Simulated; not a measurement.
# K3Ho3S6, a composed functional: a self-consistent calculation at fixed positions

Program: an electronic-structure code (development build), plane waves with its own PAW datasets. The cell is a slab in vacuum. It was generated, and needn't be a real material.

## Input

Lengths are in Å, energies in eV and positions fractional. Keys for the starting density, mixing and convergence are left out.

```yaml
crystal:
  lattice:
    - [7.730005, 0.0, 0.0]
    - [-1.068979, 3.776499, 0.0]
    - [0.0, 0.0, 26.57643039]
  atoms:
    - { symbol: K, position: [0.071978, 0.554427, 0.41471101] }
    - { symbol: K, position: [0.174997, 0.182307, 0.55660194] }
    - { symbol: K, position: [0.274684, 0.630848, 0.68016773] }
    - { symbol: Ho, position: [0.589183, 0.357405, 0.35409152] }
    - { symbol: Ho, position: [0.638517, 0.911268, 0.50395421] }
    - { symbol: Ho, position: [0.722155, 0.4197, 0.62739588] }
    - { symbol: S, position: [0.762036, 0.946778, 0.38880791] }
    - { symbol: S, position: [0.804202, 0.423492, 0.53806279] }
    - { symbol: S, position: [0.917616, 0.011366, 0.67022443] }
    - { symbol: S, position: [0.329539, 0.733551, 0.31983227] }
    - { symbol: S, position: [0.453289, 0.368273, 0.45474191] }
    - { symbol: S, position: [0.461714, 0.775736, 0.58986557] }
kpoints:
  mp_grid: { grid: [3, 5, 1], shift: [0.0, 0.5, 0.0] }
magnetization:
  spin_polarized: false
scf:
  occupations: { method: gaussian, width: 0.1716 }
  lower_state_search: "off"
hamiltonian:
  pseudopotentials: { kind: paw }
  xc: { exchange: { slater: 0.26, rpw86: 0.74 }, correlation: lda }
efield:
  axis: 3
  dipole_correction: true
basis:
  ecutwfc: 420
```

## Result

- Free energy: -44281.7177 eV per cell, -3690.1431 eV per atom (its zero depends on the PAW datasets)
- Energy extrapolated to zero smearing: -44281.2782 eV per cell
- Valence electrons: 126
- k-points at the start of the run: 8
- Spin: not polarised

Electrons near each atom are the smooth valence density's integral over a sphere (radii in Å: K 1.40, Ho 1.40, S 1.32). The spheres may overlap, only waves up to 11 Å⁻¹ are summed, and the values aren't ionic charges.

| Atom | Electrons |
|---|---|
| K 1 | 7.84 |
| K 2 | 7.86 |
| K 3 | 7.86 |
| Ho 4 | 18.95 |
| Ho 5 | 19.19 |
| Ho 6 | 19.01 |
| S 7 | 5.46 |
| S 8 | 5.69 |
| S 9 | 5.33 |
| S 10 | 5.10 |
| S 11 | 5.34 |
| S 12 | 5.45 |

Long-wave Fourier components of the smooth valence density, as the integral over the cell of the density times exp(-iG·r), in electrons:

| h k l | d, Å | Re | Im |
|---|---|---|---|
| 0 0 1 | 26.576 | -94.3 | 4.44 |
| 0 0 2 | 13.288 | 26.3 | -5.98 |
| 0 0 3 | 8.859 | 23.9 | 5.45 |
| 1 0 0 | 7.438 | -28.3 | 30.8 |
| 1 0 1 | 7.163 | 19.1 | -14.5 |
| 1 0 -1 | 7.163 | 24.1 | -38.6 |
| 0 0 4 | 6.644 | -27.0 | -5.82 |
| 1 0 2 | 6.490 | -2.29 | 3.09 |
| 1 0 -2 | 6.490 | -11.9 | 25.1 |
| 1 0 3 | 5.696 | -9.39 | 0.20 |
| 1 0 -3 | 5.696 | 2.32 | 4.25 |
| 0 0 5 | 5.315 | -1.57 | 7.70 |
| 1 0 4 | 4.955 | 6.46 | 1.89 |
| 1 0 -4 | 4.955 | -2.06 | -25.2 |

This state isn't known to be the ground state. Spin polarisation was switched off, and a magnetic state may lie much lower.
